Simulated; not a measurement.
# BaF6Ti, a composed functional: a self-consistent calculation at fixed positions

Program: an electronic-structure code (development build), plane waves with its own PAW datasets. The cell is a known structure type with other elements put in, at an estimated volume. It was generated, and needn't be a real material.

## Input

Lengths are in Å, energies in eV and positions fractional. Keys for the starting density, mixing and convergence are left out.

```yaml
crystal:
  lattice:
    - [3.65307834, 2.10910406, 2.37190884]
    - [-3.65307834, 2.10910406, 2.37190884]
    - [0.0, -4.21820911, 2.37190884]
  atoms:
    - { symbol: Ba, position: [0.5, 0.5, 0.5] }
    - { symbol: F, position: [0.26, 0.897, 0.26] }
    - { symbol: F, position: [0.26, 0.26, 0.897] }
    - { symbol: F, position: [0.897, 0.26, 0.26] }
    - { symbol: F, position: [0.74, 0.103, 0.74] }
    - { symbol: F, position: [0.103, 0.74, 0.74] }
    - { symbol: F, position: [0.74, 0.74, 0.103] }
    - { symbol: Ti, position: [0.0, 0.0, 0.0] }
kpoints:
  mp_grid: { grid: [4, 4, 4], shift: [0.0, 0.0, 0.0] }
magnetization:
  spin_polarized: false
scf:
  occupations: { method: fermi_dirac, width: 0.0276 }
  lower_state_search: "off"
hamiltonian:
  pseudopotentials: { kind: paw }
  xc: { exchange: r2scan, correlation: pbe }
basis:
  ecutwfc: 500
```

## Result

- Free energy: -13340.6765 eV per cell, -1667.5846 eV per atom (its zero depends on the PAW datasets)
- Energy extrapolated to zero smearing: -13340.6765 eV per cell
- Valence electrons: 64
- k-points at the start of the run: 13
- Spin: not polarised

Electrons near each atom are the smooth valence density's integral over a sphere (radii in Å: Ba 1.40, F 0.96, Ti 1.40). The spheres may overlap, only waves up to 11 Å⁻¹ are summed, and the values aren't ionic charges.

| Atom | Electrons |
|---|---|
| Ba 1 | 7.31 |
| F 2 | 6.80 |
| F 3 | 6.80 |
| F 4 | 6.80 |
| F 5 | 6.80 |
| F 6 | 6.80 |
| F 7 | 6.80 |
| Ti 8 | 13.09 |

Long-wave Fourier components of the smooth valence density, as the integral over the cell of the density times exp(-iG·r), in electrons:

| h k l | d, Å | Re | Im |
|---|---|---|---|
| 0 0 1 | 4.728 | 11.8 | 0.00 |
| 0 1 0 | 4.728 | 11.8 | 0.00 |
| 1 0 0 | 4.728 | 11.8 | 0.00 |
| 0 1 -1 | 3.653 | 8.98 | 0.00 |
| 1 0 -1 | 3.653 | 8.98 | 0.00 |
| 1 -1 0 | 3.653 | 8.98 | 0.00 |
| 0 1 1 | 3.101 | 12.1 | 0.00 |
| 1 0 1 | 3.101 | 12.1 | 0.00 |
| 1 1 0 | 3.101 | 12.1 | 0.00 |
| 1 1 -1 | 2.891 | 13.1 | 0.00 |
| 1 -1 1 | 2.891 | 13.1 | 0.00 |
| 1 -1 -1 | 2.891 | 13.1 | 0.00 |
| 1 1 1 | 2.372 | -20.8 | 0.00 |
| 0 0 2 | 2.364 | -8.41 | 0.00 |

This state isn't known to be the ground state.
